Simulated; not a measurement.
# Pr3Ga3B3, a composed functional: a self-consistent calculation at fixed positions

Program: an electronic-structure code (development build), plane waves with its own PAW datasets. The cell is a known structure type with other elements put in, at an estimated volume. It was generated, and needn't be a real material.

## Input

Lengths are in Å, energies in eV and positions fractional. Keys for the starting density, mixing and convergence are left out.

```yaml
crystal:
  lattice:
    - [3.544184, 6.138704, 0.0]
    - [-3.544184, 6.138704, 0.0]
    - [0.0, 0.0, 4.294344]
  atoms:
    - { symbol: Pr, position: [0.4232, 0.5768, 0.0] }
    - { symbol: Pr, position: [0.5768, 0.0, 0.0] }
    - { symbol: Pr, position: [0.0, 0.4232, 0.0] }
    - { symbol: Ga, position: [0.0, 0.0, 0.0] }
    - { symbol: Ga, position: [0.3333, 0.3334, 0.5] }
    - { symbol: Ga, position: [0.6667, 0.6666, 0.5] }
    - { symbol: B, position: [0.7567, 0.2433, 0.5] }
    - { symbol: B, position: [0.2433, 0.0, 0.5] }
    - { symbol: B, position: [0.0, 0.7567, 0.5] }
kpoints:
  mp_grid: { grid: [3, 3, 4], shift: [0.0, 0.0, 0.5] }
magnetization:
  spin_polarized: false
scf:
  occupations: { method: fermi_dirac, width: 0.0925 }
  lower_state_search: "off"
hamiltonian:
  pseudopotentials: { kind: paw }
  xc: { exchange: { rpw86: 0.17, rpbe: 0.83 }, correlation: lda }
basis:
  ecutwfc: 420
```

## Result

- Free energy: -33020.6736 eV per cell, -3668.9637 eV per atom (its zero depends on the PAW datasets)
- Energy extrapolated to zero smearing: -33020.1347 eV per cell
- Valence electrons: 87
- k-points at the start of the run: 8
- Spin: not polarised

Electrons near each atom are the smooth valence density's integral over a sphere (radii in Å: Pr 1.40, Ga 1.40, B 1.15). The spheres may overlap, only waves up to 11 Å⁻¹ are summed, and the values aren't ionic charges.

| Atom | Electrons |
|---|---|
| Pr 1 | 10.48 |
| Pr 2 | 10.48 |
| Pr 3 | 10.48 |
| Ga 4 | 11.87 |
| Ga 5 | 12.14 |
| Ga 6 | 12.14 |
| B 7 | 2.24 |
| B 8 | 2.24 |
| B 9 | 2.24 |

Long-wave Fourier components of the smooth valence density, as its integral over the cell times exp(-iG·r), in electrons:

| h k l | d, Å | Re | Im |
|---|---|---|---|
| 0 1 0 | 6.139 | -5.28 | 0.00 |
| 1 0 0 | 6.139 | -5.27 | 0.00 |
| 1 1 0 | 6.139 | -5.27 | 0.00 |
| 0 0 1 | 4.294 | 7.95 | 0.00 |
| 1 2 0 | 3.544 | 20.0 | 8.77 |
| 1 -1 0 | 3.544 | 20.0 | 8.77 |
| 2 1 0 | 3.544 | 20.0 | -8.77 |
| 0 1 1 | 3.519 | 12.6 | 0.00 |
| 0 1 -1 | 3.519 | 12.6 | 0.00 |
| 1 0 1 | 3.519 | 12.6 | 0.00 |
| 1 0 -1 | 3.519 | 12.6 | 0.00 |
| 1 1 1 | 3.519 | 12.6 | 0.00 |
| 1 1 -1 | 3.519 | 12.6 | 0.00 |
| 0 2 0 | 3.069 | 10.8 | 0.00 |

This state isn't known to be the ground state.
